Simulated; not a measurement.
# PrEu2CuO5, a composed functional: a self-consistent calculation at fixed positions

Program: an electronic-structure code (development build), plane waves with its own PAW datasets. The cell is a known structure type with other elements put in, then strained and with its atoms displaced. It was generated, and needn't be a real material.

## Input

Lengths are in Å, energies in eV and positions fractional. Keys for the starting density, mixing and convergence are left out.

```yaml
crystal:
  lattice:
    - [-0.005969, 5.909494, -0.070862]
    - [3.840114, -0.003876, 0.041674]
    - [1.853975, 3.022482, -5.815591]
  atoms:
    - { symbol: Pr, position: [0.01, 0.957112, 0.012635] }
    - { symbol: Eu, position: [0.721301, 0.215419, 0.567546] }
    - { symbol: Eu, position: [0.29401, 0.807017, 0.445] }
    - { symbol: Cu, position: [0.473438, 0.462195, 0.028287] }
    - { symbol: O, position: [0.074697, 0.296153, 0.285274] }
    - { symbol: O, position: [0.653738, 0.350664, 0.270671] }
    - { symbol: O, position: [0.865624, 0.6652, 0.745213] }
    - { symbol: O, position: [0.366705, 0.622323, 0.714608] }
    - { symbol: O, position: [0.524048, 0.043972, 0.964611] }
kpoints:
  mp_grid: { grid: [4, 5, 3], shift: [0.0, 0.0, 0.0] }
magnetization:
  spin_polarized: false
scf:
  occupations: { method: fermi_dirac }
  lower_state_search: standard
hamiltonian:
  pseudopotentials: { kind: paw }
  xc: { exchange: r2scan, correlation: pbesol }
basis:
  ecutwfc: 500
```

## Result

- Free energy: -34021.3071 eV per cell, -3780.1452 eV per atom (its zero depends on the PAW datasets)
- Energy extrapolated to zero smearing: -34021.1090 eV per cell
- Valence electrons: 96
- k-points at the start of the run: 31
- Spin: not polarised

Electrons near each atom are the smooth valence density's integral over a sphere (radii in Å: Pr 1.40, Eu 1.40, Cu 1.40, O 0.95). The spheres may overlap, only waves up to 11 Å⁻¹ are summed, and the values aren't ionic charges.

| Atom | Electrons |
|---|---|
| Pr 1 | 10.22 |
| Eu 2 | 14.97 |
| Eu 3 | 14.90 |
| Cu 4 | 19.02 |
| O 5 | 5.73 |
| O 6 | 5.68 |
| O 7 | 5.64 |
| O 8 | 5.72 |
| O 9 | 5.75 |

Long-wave Fourier components of the smooth valence density, as its integral over the cell times exp(-iG·r), in electrons:

| h k l | d, Å | Re | Im |
|---|---|---|---|
| 0 0 1 | 5.799 | 3.21 | -1.49 |
| 1 0 1 | 5.316 | -15.8 | -2.06 |
| 1 0 0 | 5.214 | -17.5 | -0.15 |
| 0 1 0 | 3.669 | -7.87 | -4.70 |
| 0 1 1 | 3.622 | -16.6 | -1.17 |
| 1 0 2 | 3.271 | -5.60 | -1.20 |
| 1 -1 0 | 3.222 | -3.90 | -3.76 |
| 1 1 1 | 3.217 | -9.72 | 7.38 |
| 1 0 -1 | 3.200 | -2.31 | -1.34 |
| 2 0 1 | 2.954 | 25.9 | -3.53 |
| 0 0 2 | 2.899 | 19.1 | -4.14 |
| 1 -1 1 | 2.854 | 31.1 | -6.79 |
| 1 1 0 | 2.819 | 31.3 | 4.44 |
| 1 1 2 | 2.807 | 32.5 | -2.49 |

This state isn't known to be the ground state.
